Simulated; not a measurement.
# Ba2H2Cl2, PBE: a self-consistent calculation at fixed positions

Program: an electronic-structure code (development build), plane waves with its own PAW datasets. The cell matches entry 9009159 of the Crystallography Open Database, at 0.988 times its volume per atom.

## Input

Lengths are in Å, energies in eV and positions fractional. Keys for the starting density, mixing and convergence are left out.

```yaml
crystal:
  lattice:
    - [4.39039739, 0.0, 0.0]
    - [0.0, 4.39039739, 0.0]
    - [0.0, 0.0, 7.17324002]
  atoms:
    - { symbol: Ba, position: [0.0, 0.5, 0.215] }
    - { symbol: Ba, position: [0.5, 0.0, 0.785] }
    - { symbol: H, position: [0.0, 0.0, 0.0] }
    - { symbol: H, position: [0.5, 0.5, 0.0] }
    - { symbol: Cl, position: [0.0, 0.5, 0.65] }
    - { symbol: Cl, position: [0.5, 0.0, 0.35] }
kpoints:
  mp_grid: { grid: [4, 4, 3], shift: [0.0, 0.0, 0.0] }
magnetization:
  spin_polarized: false
scf:
  occupations: { method: fermi_dirac }
  lower_state_search: "off"
hamiltonian:
  pseudopotentials: { kind: paw }
  xc: pbe
basis:
  ecutwfc: 420
```

## Result

- Free energy: -14099.4034 eV per cell, -2349.9006 eV per atom (its zero depends on the PAW datasets)
- Energy extrapolated to zero smearing: -14099.4034 eV per cell
- Valence electrons: 36
- k-points at the start of the run: 12
- Spin: not polarised

Electrons near each atom are the smooth valence density's integral over a sphere (radii in Å: Ba 1.40, H 0.66, Cl 1.28). The spheres may overlap, only waves up to 11 Å⁻¹ are summed, and the values aren't ionic charges.

| Atom | Electrons |
|---|---|
| Ba 1 | 7.34 |
| Ba 2 | 7.34 |
| H 3 | 0.64 |
| H 4 | 0.64 |
| Cl 5 | 6.24 |
| Cl 6 | 6.24 |

Long-wave Fourier components of the smooth valence density, as its integral over the cell times exp(-iG·r), in electrons:

| h k l | d, Å | Re | Im |
|---|---|---|---|
| 0 0 1 | 7.173 | -1.79 | 0.00 |
| 0 1 1 | 3.745 | 0.00 | 1.97 |
| 0 1 -1 | 3.745 | 0.00 | -1.97 |
| 1 0 1 | 3.745 | 0.00 | -1.97 |
| 1 0 -1 | 3.745 | 0.00 | 1.97 |
| 0 0 2 | 3.587 | -9.04 | 0.00 |
| 1 1 0 | 3.104 | -13.1 | 0.00 |
| 1 -1 0 | 3.104 | -13.1 | 0.00 |
| 1 1 1 | 2.849 | 4.15 | 0.00 |
| 1 1 -1 | 2.849 | 4.15 | 0.00 |
| 1 -1 1 | 2.849 | 4.15 | 0.00 |
| 1 -1 -1 | 2.849 | 4.15 | 0.00 |
| 0 1 2 | 2.778 | 0.00 | 8.47 |
| 0 1 -2 | 2.778 | 0.00 | -8.47 |

This state isn't known to be the ground state.
